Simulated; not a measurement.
# La2O2S, r2SCAN: a self-consistent calculation at fixed positions

Program: an electronic-structure code (development build), plane waves with its own PAW datasets. The cell is a known structure type with other elements put in, at an estimated volume. It was generated, and needn't be a real material.

## Input

Lengths are in Å, energies in eV and positions fractional. Keys for the starting density, mixing and convergence are left out.

```yaml
crystal:
  lattice:
    - [2.011853, 3.484628, 0.0]
    - [-2.011853, 3.484628, 0.0]
    - [0.0, 0.0, 7.042968]
  atoms:
    - { symbol: La, position: [0.3333, 0.3334, 0.29] }
    - { symbol: La, position: [0.6667, 0.6666, 0.71] }
    - { symbol: O, position: [0.3333, 0.3334, 0.62] }
    - { symbol: O, position: [0.6667, 0.6666, 0.38] }
    - { symbol: S, position: [0.0, 0.0, 0.0] }
kpoints:
  mp_grid: { grid: [5, 5, 3], shift: [0.0, 0.0, 0.5] }
magnetization:
  spin_polarized: false
scf:
  occupations: { method: fermi_dirac }
  lower_state_search: "off"
hamiltonian:
  pseudopotentials: { kind: paw }
  xc: r2scan
basis:
  ecutwfc: 500
```

## Result

- Free energy: -14584.3278 eV per cell, -2916.8656 eV per atom (its zero depends on the PAW datasets)
- Energy extrapolated to zero smearing: -14584.3278 eV per cell
- Valence electrons: 40
- k-points at the start of the run: 24
- Spin: not polarised

Electrons near each atom are the smooth valence density's integral over a sphere (radii in Å: La 1.40, O 0.95, S 1.32). The spheres may overlap, only waves up to 11 Å⁻¹ are summed, and the values aren't ionic charges.

| Atom | Electrons |
|---|---|
| La 1 | 8.24 |
| La 2 | 8.24 |
| O 3 | 5.74 |
| O 4 | 5.74 |
| S 5 | 5.39 |

Long-wave Fourier components of the smooth valence density, as its integral over the cell times exp(-iG·r), in electrons:

| h k l | d, Å | Re | Im |
|---|---|---|---|
| 0 0 1 | 7.043 | -7.46 | 0.00 |
| 0 0 2 | 3.522 | -4.84 | 0.00 |
| 0 1 0 | 3.485 | -6.75 | 0.00 |
| 1 0 0 | 3.485 | -6.74 | 0.00 |
| 1 1 0 | 3.485 | -6.74 | 0.00 |
| 0 1 1 | 3.123 | 5.85 | 0.00 |
| 0 1 -1 | 3.123 | 9.11 | 0.00 |
| 1 0 1 | 3.123 | 5.85 | 0.00 |
| 1 0 -1 | 3.123 | 9.10 | 0.00 |
| 1 1 1 | 3.123 | 9.10 | 0.00 |
| 1 1 -1 | 3.123 | 5.85 | 0.00 |
| 0 1 2 | 2.477 | -0.60 | 0.00 |
| 0 1 -2 | 2.477 | 8.37 | 0.00 |
| 1 0 2 | 2.477 | -0.61 | 0.00 |

This state isn't known to be the ground state.
